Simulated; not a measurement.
# V2Cl4, PBE: a self-consistent calculation at fixed positions

Program: an electronic-structure code (development build), plane waves with its own PAW datasets. The cell is a known structure type with other elements put in, at an estimated volume. It was generated, and needn't be a real material.

## Input

Lengths are in Å, energies in eV and positions fractional. Keys for the starting density, mixing and convergence are left out.

```yaml
crystal:
  lattice:
    - [6.66648479, 0.0, 0.0]
    - [0.0, 5.99792306, 0.0]
    - [0.0, 0.0, 3.50390631]
  atoms:
    - { symbol: V, position: [0.0, 0.0, 0.0], spin: 2, spin_axis: [0.44721, 0.0, 0.89443] }
    - { symbol: V, position: [0.5, 0.5, 0.5], spin: 2, spin_axis: [0.44721, 0.0, -0.89443] }
    - { symbol: Cl, position: [0.359, 0.27, 0.0] }
    - { symbol: Cl, position: [0.641, 0.73, 0.0] }
    - { symbol: Cl, position: [0.859, 0.23, 0.5] }
    - { symbol: Cl, position: [0.141, 0.77, 0.5] }
kpoints:
  mp_grid: { grid: [3, 3, 5], shift: [0.5, 0.5, 0.5] }
magnetization:
  noncollinear: true
  spin_orbit: false
scf:
  occupations: { method: fermi_dirac }
hamiltonian:
  pseudopotentials: { kind: paw }
  xc: pbe
basis:
  ecutwfc: 420
```

## Result

- Free energy: -10148.9487 eV per cell, -1691.4915 eV per atom (its zero depends on the PAW datasets)
- Energy extrapolated to zero smearing: -10148.9295 eV per cell
- Valence electrons: 54
- k-points at the start of the run: 12
- Spin: spinor wavefunctions
- Total spin moment of the cell: about (6.0, 0.0, 0.0) μB

Electrons near each atom are the smooth valence density's integral over a sphere (radii in Å: V 1.40, Cl 1.28). The spheres may overlap, only waves up to 11 Å⁻¹ are summed, and the values aren't ionic charges. The spin moments are the program's own, under a smooth weight round each atom that overlaps its neighbours', so an atom can show some of a neighbour's spin and they needn't add up to the total.

| Atom | Electrons | Spin moment (x, y, z), μB |
|---|---|---|
| V 1 | 11.93 | 2.38, 0.00, 0.00 |
| V 2 | 11.93 | 2.38, 0.00, 0.00 |
| Cl 3 | 6.27 | 0.06, 0.00, 0.00 |
| Cl 4 | 6.27 | 0.06, 0.00, 0.00 |
| Cl 5 | 6.27 | 0.06, 0.00, 0.00 |
| Cl 6 | 6.27 | 0.06, 0.00, 0.00 |

Long-wave Fourier components of the smooth valence density, as the integral over the cell of the density times exp(-iG·r), in electrons:

| h k l | d, Å | Re | Im |
|---|---|---|---|
| 1 1 0 | 4.459 | 22.1 | 0.00 |
| 1 -1 0 | 4.459 | 22.1 | 0.00 |
| 2 0 0 | 3.333 | 14.8 | 0.00 |
| 1 0 1 | 3.102 | 7.67 | 0.00 |
| 1 0 -1 | 3.102 | 7.67 | 0.00 |
| 0 1 1 | 3.026 | 14.9 | 0.00 |
| 0 1 -1 | 3.026 | 14.9 | 0.00 |
| 0 2 0 | 2.999 | 3.25 | 0.00 |
| 2 1 0 | 2.914 | 13.1 | 0.00 |
| 2 -1 0 | 2.914 | -13.1 | 0.00 |
| 1 1 1 | 2.755 | -9.37 | 0.00 |
| 1 1 -1 | 2.755 | -9.37 | 0.00 |
| 1 -1 1 | 2.755 | 9.37 | 0.00 |
| 1 -1 -1 | 2.755 | 9.37 | 0.00 |

This state isn't known to be the ground state.
